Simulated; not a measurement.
# S2Ni, PBE: a self-consistent calculation at fixed positions

Program: an electronic-structure code (development build), plane waves with its own PAW datasets. The cell is a known structure type with other elements put in, at an estimated volume. It was generated, and needn't be a real material.

## Input

Lengths are in Å, energies in eV and positions fractional. Keys for the starting density, mixing and convergence are left out.

```yaml
crystal:
  lattice:
    - [1.67784, 2.906102, 0.0]
    - [-1.67784, 2.906102, 0.0]
    - [0.0, 0.0, 4.603761]
  atoms:
    - { symbol: S, position: [0.3333, 0.3334, 0.25] }
    - { symbol: S, position: [0.6667, 0.6666, 0.75] }
    - { symbol: Ni, position: [0.0, 0.0, 0.0] }
kpoints:
  mp_grid: { grid: [6, 6, 4], shift: [0.0, 0.0, 0.5] }
magnetization:
  spin_polarized: false
scf:
  occupations: { method: fermi_dirac }
  lower_state_search: "off"
hamiltonian:
  pseudopotentials: { kind: paw }
  xc: pbe
basis:
  ecutwfc: 420
```

## Result

- Free energy: -7644.5363 eV per cell, -2548.1788 eV per atom (its zero depends on the PAW datasets)
- Energy extrapolated to zero smearing: -7644.5187 eV per cell
- Valence electrons: 30
- k-points at the start of the run: 42
- Spin: not polarised

Electrons near each atom are the smooth valence density's integral over a sphere (radii in Å: S 1.32, Ni 1.38). The spheres may overlap, only waves up to 11 Å⁻¹ are summed, and the values aren't ionic charges.

| Atom | Electrons |
|---|---|
| S 1 | 5.33 |
| S 2 | 5.33 |
| Ni 3 | 18.26 |

Long-wave Fourier components of the smooth valence density, as the integral over the cell of the density times exp(-iG·r), in electrons:

| h k l | d, Å | Re | Im |
|---|---|---|---|
| 0 0 1 | 4.604 | 15.7 | 0.00 |
| 0 1 0 | 2.906 | 10.9 | 0.00 |
| 1 0 0 | 2.906 | 10.9 | 0.00 |
| 1 1 0 | 2.906 | 10.9 | 0.00 |
| 0 1 1 | 2.457 | 9.22 | 0.00 |
| 0 1 -1 | 2.457 | 15.0 | 0.00 |
| 1 0 1 | 2.457 | 9.22 | 0.00 |
| 1 0 -1 | 2.457 | 15.0 | 0.00 |
| 1 1 1 | 2.457 | 15.0 | 0.00 |
| 1 1 -1 | 2.457 | 9.22 | 0.00 |
| 0 0 2 | 2.302 | 8.85 | 0.00 |
| 0 1 2 | 1.804 | 9.93 | 0.00 |
| 0 1 -2 | 1.804 | 9.95 | 0.00 |
| 1 0 2 | 1.804 | 9.93 | 0.00 |

This state isn't known to be the ground state. Spin polarisation was switched off, and a magnetic state may lie much lower.
